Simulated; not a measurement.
# AlH3, PBE: a self-consistent calculation at fixed positions

Program: an electronic-structure code (development build), plane waves with its own PAW datasets. The system is an isolated atom, molecule or cluster in a periodic box.

## Input

Lengths are in Å, energies in eV and positions fractional. Keys for the starting density, mixing and convergence are left out.

```yaml
crystal:
  lattice:
    - [10.880342, 0.0, 0.0]
    - [0.0, 10.673641, 0.0]
    - [0.0, 0.0, 11.284513]
  atoms:
    - { symbol: Al, position: [0.496031774, 0.489615006, 0.482813401], spin: 1.0 }
    - { symbol: H, position: [0.472672788, 0.441239494, 0.599158669] }
    - { symbol: H, position: [0.412545777, 0.579544958, 0.432184784] }
    - { symbol: H, position: [0.587454223, 0.420455042, 0.400841331] }
kpoints:
  mp_grid: { grid: [1, 1, 1], shift: [0.0, 0.0, 0.0] }
magnetization:
  spin_polarized: true
scf:
  occupations: { method: fermi_dirac }
hamiltonian:
  pseudopotentials: { kind: paw }
  xc: pbe
basis:
  ecutwfc: 420
total_charge: 1
```

## Result

- Free energy: -574.3591 eV per cell, -143.5898 eV per atom (its zero depends on the PAW datasets)
- Energy extrapolated to zero smearing: -574.2914 eV per cell
- Valence electrons: 5
- k-points at the start of the run: 1
- Spin: collinear
- Total spin moment of the cell: about 1.0 μB

Electrons near each atom are the smooth valence density's integral over a sphere (radii in Å: Al 1.40, H 0.66). The spheres may overlap, only waves up to 11 Å⁻¹ are summed, and the values aren't ionic charges. The spin moments are the program's own, from other spheres that don't overlap.

| Atom | Electrons | Spin moment, μB |
|---|---|---|
| Al 1 | 2.42 | 0.01 |
| H 2 | 0.68 | 0.15 |
| H 3 | 0.68 | 0.15 |
| H 4 | 0.61 | 0.23 |

Long-wave Fourier components of the smooth valence density, as its integral over the cell times exp(-iG·r), in electrons:

| h k l | d, Å | Re | Im |
|---|---|---|---|
| 0 0 1 | 11.284 | -4.28 | -0.58 |
| 1 0 0 | 10.880 | -4.44 | -0.26 |
| 0 1 0 | 10.674 | -4.42 | -0.47 |
| 1 0 1 | 7.833 | 3.97 | 0.69 |
| 1 0 -1 | 7.833 | 3.63 | -0.16 |
| 0 1 1 | 7.754 | 3.94 | 0.83 |
| 0 1 -1 | 7.754 | 3.63 | -0.13 |
| 1 1 0 | 7.619 | 4.37 | 0.69 |
| 1 -1 0 | 7.619 | 3.50 | -0.20 |
| 1 1 1 | 6.315 | -4.04 | -1.18 |
| 1 1 -1 | 6.315 | -3.45 | 0.02 |
| 1 -1 1 | 6.315 | -2.99 | 0.00 |
| 1 -1 -1 | 6.315 | -2.99 | 0.19 |
| 0 0 2 | 5.642 | 2.51 | 0.93 |

This state isn't known to be the ground state.
